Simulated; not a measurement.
# ReAg2Cl6, r2SCAN: a self-consistent calculation at fixed positions

Program: an electronic-structure code (development build), plane waves with its own PAW datasets. The cell is a slab in vacuum. It was generated, and needn't be a real material.

## Input

Lengths are in Å, energies in eV and positions fractional. Keys for the starting density, mixing and convergence are left out.

```yaml
crystal:
  lattice:
    - [6.693304, 0.0, 0.0]
    - [3.302112, 5.771837, 0.0]
    - [0.0, 0.0, 16.361692]
  atoms:
    - { symbol: Re, position: [0.299565, 0.366036, 0.166766] }
    - { symbol: Ag, position: [0.951016, 0.063587, 0.242272] }
    - { symbol: Ag, position: [0.668083, 0.63114, 0.070929] }
    - { symbol: Cl, position: [0.136877, 0.156759, 0.11371] }
    - { symbol: Cl, position: [0.572702, 0.056973, 0.232184] }
    - { symbol: Cl, position: [0.582718, 0.200734, 0.046225] }
    - { symbol: Cl, position: [0.5199, 0.557491, 0.202042] }
    - { symbol: Cl, position: [0.047487, 0.66892, 0.082786] }
    - { symbol: Cl, position: [0.047614, 0.493838, 0.275418] }
kpoints:
  mp_grid: { grid: [3, 3, 1], shift: [0.0, 0.0, 0.0] }
magnetization:
  spin_polarized: false
scf:
  occupations: { method: fermi_dirac }
  lower_state_search: "off"
hamiltonian:
  pseudopotentials: { kind: paw }
  xc: r2scan
basis:
  ecutwfc: 500
```

## Result

- Free energy: -32594.1719 eV per cell, -3621.5747 eV per atom (its zero depends on the PAW datasets)
- Energy extrapolated to zero smearing: -32594.0378 eV per cell
- Valence electrons: 95
- k-points at the start of the run: 5
- Spin: not polarised

Electrons near each atom are the smooth valence density's integral over a sphere (radii in Å: Re 1.40, Ag 1.40, Cl 1.28). The spheres may overlap, only waves up to 11 Å⁻¹ are summed, and the values aren't ionic charges.

| Atom | Electrons |
|---|---|
| Re 1 | 13.66 |
| Ag 2 | 17.79 |
| Ag 3 | 17.79 |
| Cl 4 | 6.26 |
| Cl 5 | 6.33 |
| Cl 6 | 6.17 |
| Cl 7 | 6.24 |
| Cl 8 | 6.25 |
| Cl 9 | 6.24 |

Long-wave Fourier components of the smooth valence density, as its integral over the cell times exp(-iG·r), in electrons:

| h k l | d, Å | Re | Im |
|---|---|---|---|
| 0 0 1 | 16.362 | 44.5 | -69.3 |
| 0 0 2 | 8.181 | -21.4 | -45.7 |
| 1 0 0 | 5.810 | 2.69 | 6.21 |
| 0 1 0 | 5.772 | -7.88 | -9.10 |
| 1 1 0 | 5.771 | -0.72 | 2.09 |
| 1 0 1 | 5.475 | -8.81 | -1.33 |
| 1 0 -1 | 5.475 | -8.65 | 13.8 |
| 0 0 3 | 5.454 | -13.8 | -0.64 |
| 0 1 1 | 5.443 | -23.2 | 2.83 |
| 0 1 -1 | 5.443 | -0.30 | 0.98 |
| 1 1 1 | 5.442 | -1.34 | -6.65 |
| 1 1 -1 | 5.442 | -10.3 | -0.30 |
| 1 0 2 | 4.737 | -15.3 | 16.7 |
| 1 0 -2 | 4.737 | -14.2 | 0.85 |

This state isn't known to be the ground state.
